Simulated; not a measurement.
# S8Cu4Cd2Ge2, PBE: a self-consistent calculation at fixed positions

Program: an electronic-structure code (development build), plane waves with its own PAW datasets. The cell is strained, with displaced atoms. It was generated, and needn't be a real material.

## Input

Lengths are in Å, energies in eV and positions fractional. Keys for the starting density, mixing and convergence are left out.

```yaml
crystal:
  lattice:
    - [7.551282, 0.088847, 0.163593]
    - [0.075714, 6.797921, 0.066208]
    - [0.133967, 0.063622, 6.610934]
  atoms:
    - { symbol: S, position: [0.219615, 0.336918, 0.345567] }
    - { symbol: S, position: [0.272603, 0.648709, 0.866464] }
    - { symbol: S, position: [0.76817, 0.337919, 0.353944] }
    - { symbol: S, position: [0.739932, 0.647323, 0.862702] }
    - { symbol: S, position: [0.01436, 0.19699, 0.826501] }
    - { symbol: S, position: [0.49543, 0.804614, 0.335383] }
    - { symbol: Cu, position: [0.254993, 0.342914, 0.990155] }
    - { symbol: Cu, position: [0.252543, 0.664506, 0.49828] }
    - { symbol: Cu, position: [0.749464, 0.317855, 0.007804] }
    - { symbol: Cu, position: [0.754597, 0.675478, 0.506613] }
    - { symbol: S, position: [0.994268, 0.854906, 0.399274] }
    - { symbol: S, position: [0.483617, 0.167928, 0.887035] }
    - { symbol: Cd, position: [0.011808, 0.840768, 0.004402] }
    - { symbol: Cd, position: [0.487993, 0.143001, 0.48579] }
    - { symbol: Ge, position: [0.002205, 0.174882, 0.483496] }
    - { symbol: Ge, position: [0.490635, 0.828456, 0.993109] }
kpoints:
  mp_grid: { grid: [3, 3, 3], shift: [0.0, 0.0, 0.5] }
magnetization:
  spin_polarized: false
scf:
  occupations: { method: fermi_dirac }
  lower_state_search: "off"
hamiltonian:
  pseudopotentials: { kind: paw }
  xc: pbe
basis:
  ecutwfc: 420
```

## Result

- Free energy: -58821.8213 eV per cell, -3676.3638 eV per atom (its zero depends on the PAW datasets)
- Energy extrapolated to zero smearing: -58821.8158 eV per cell
- Valence electrons: 192
- k-points at the start of the run: 14
- Spin: not polarised

Electrons near each atom are the smooth valence density's integral over a sphere (radii in Å: S 1.32, Cu 1.40, Cd 1.40, Ge 1.40). The spheres may overlap, only waves up to 11 Å⁻¹ are summed, and the values aren't ionic charges.

| Atom | Electrons |
|---|---|
| S 1 | 5.47 |
| S 2 | 5.46 |
| S 3 | 5.39 |
| S 4 | 5.33 |
| S 5 | 5.37 |
| S 6 | 5.42 |
| Cu 7 | 18.83 |
| Cu 8 | 18.47 |
| Cu 9 | 18.50 |
| Cu 10 | 18.51 |
| S 11 | 5.42 |
| S 12 | 5.39 |
| Cd 13 | 18.67 |
| Cd 14 | 18.69 |
| Ge 15 | 13.33 |
| Ge 16 | 13.05 |

Long-wave Fourier components of the smooth valence density, as the integral over the cell of the density times exp(-iG·r), in electrons:

| h k l | d, Å | Re | Im |
|---|---|---|---|
| 1 0 0 | 7.545 | 0.17 | -4.52 |
| 0 1 0 | 6.796 | -3.94 | 0.11 |
| 0 0 1 | 6.606 | 0.33 | -2.22 |
| 1 1 0 | 5.106 | -0.53 | 5.43 |
| 1 0 1 | 5.076 | 6.69 | -1.56 |
| 1 -1 0 | 4.994 | -1.54 | -3.29 |
| 1 0 -1 | 4.871 | 4.06 | -1.08 |
| 0 1 1 | 4.781 | -4.69 | -14.4 |
| 0 1 -1 | 4.693 | -0.29 | -9.75 |
| 1 1 1 | 4.125 | 11.0 | 0.37 |
| 1 -1 1 | 4.011 | 2.66 | 2.35 |
| 1 1 -1 | 3.960 | 10.8 | 5.02 |
| 1 -1 -1 | 3.958 | 3.51 | -3.88 |
| 2 0 0 | 3.772 | -11.8 | 3.89 |

This state isn't known to be the ground state.
